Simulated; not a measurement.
# Ba3In2Cl2O5, PBE: a self-consistent calculation at fixed positions

Program: an electronic-structure code (development build), plane waves with its own PAW datasets. The cell is strained, with displaced atoms. It was generated, and needn't be a real material.

## Input

Lengths are in Å, energies in eV and positions fractional. Keys for the starting density, mixing and convergence are left out.

```yaml
crystal:
  lattice:
    - [0.023872, 4.348987, -0.007138]
    - [4.340566, 0.023872, -0.034092]
    - [2.282538, 2.207434, -12.912481]
  atoms:
    - { symbol: Ba, position: [0.514012, 0.465252, 0.980966] }
    - { symbol: Ba, position: [0.355446, 0.380195, 0.316584] }
    - { symbol: Ba, position: [0.633375, 0.657607, 0.681225] }
    - { symbol: In, position: [0.05371, 0.067994, 0.834361] }
    - { symbol: In, position: [0.908782, 0.929081, 0.155024] }
    - { symbol: Cl, position: [0.179676, 0.22969, 0.591764] }
    - { symbol: Cl, position: [0.802099, 0.792565, 0.422242] }
    - { symbol: O, position: [0.578472, 0.051569, 0.817201] }
    - { symbol: O, position: [0.076994, 0.616322, 0.797343] }
    - { symbol: O, position: [0.340234, 0.949641, 0.187801] }
    - { symbol: O, position: [0.918804, 0.366558, 0.195153] }
    - { symbol: O, position: [0.983494, 0.944081, 0.013192] }
kpoints:
  mp_grid: { grid: [4, 4, 2], shift: [0.0, 0.0, 0.0] }
magnetization:
  spin_polarized: false
scf:
  occupations: { method: fermi_dirac }
  lower_state_search: "off"
hamiltonian:
  pseudopotentials: { kind: paw }
  xc: pbe
basis:
  ecutwfc: 420
```

## Result

- Free energy: -34052.5339 eV per cell, -2837.7112 eV per atom (its zero depends on the PAW datasets)
- Energy extrapolated to zero smearing: -34052.5230 eV per cell
- Valence electrons: 100
- k-points at the start of the run: 20
- Spin: not polarised

Electrons near each atom are the smooth valence density's integral over a sphere (radii in Å: Ba 1.40, In 1.40, Cl 1.28, O 0.95). The spheres may overlap, only waves up to 11 Å⁻¹ are summed, and the values aren't ionic charges.

| Atom | Electrons |
|---|---|
| Ba 1 | 7.31 |
| Ba 2 | 7.37 |
| Ba 3 | 7.39 |
| In 4 | 11.50 |
| In 5 | 12.00 |
| Cl 6 | 6.21 |
| Cl 7 | 6.21 |
| O 8 | 5.62 |
| O 9 | 5.62 |
| O 10 | 5.62 |
| O 11 | 5.60 |
| O 12 | 5.70 |

Long-wave Fourier components of the smooth valence density, as its integral over the cell times exp(-iG·r), in electrons:

| h k l | d, Å | Re | Im |
|---|---|---|---|
| 0 0 1 | 12.891 | 17.5 | 1.44 |
| 0 0 2 | 6.445 | -17.9 | -0.70 |
| 0 0 3 | 4.297 | -16.3 | -1.20 |
| 0 1 1 | 4.291 | 12.0 | -0.51 |
| 1 0 1 | 4.290 | 10.7 | 0.12 |
| 1 0 0 | 4.286 | 15.1 | 1.19 |
| 0 1 0 | 4.269 | 14.2 | 1.11 |
| 0 1 2 | 3.899 | 0.56 | -0.85 |
| 1 0 2 | 3.885 | 0.34 | -0.57 |
| 1 0 -1 | 3.875 | 5.93 | 2.61 |
| 0 1 -1 | 3.850 | 10.9 | 0.75 |
| 0 1 3 | 3.346 | -7.83 | -2.88 |
| 1 0 3 | 3.329 | -8.82 | -4.49 |
| 1 0 -2 | 3.319 | -5.36 | 6.17 |

This state isn't known to be the ground state.
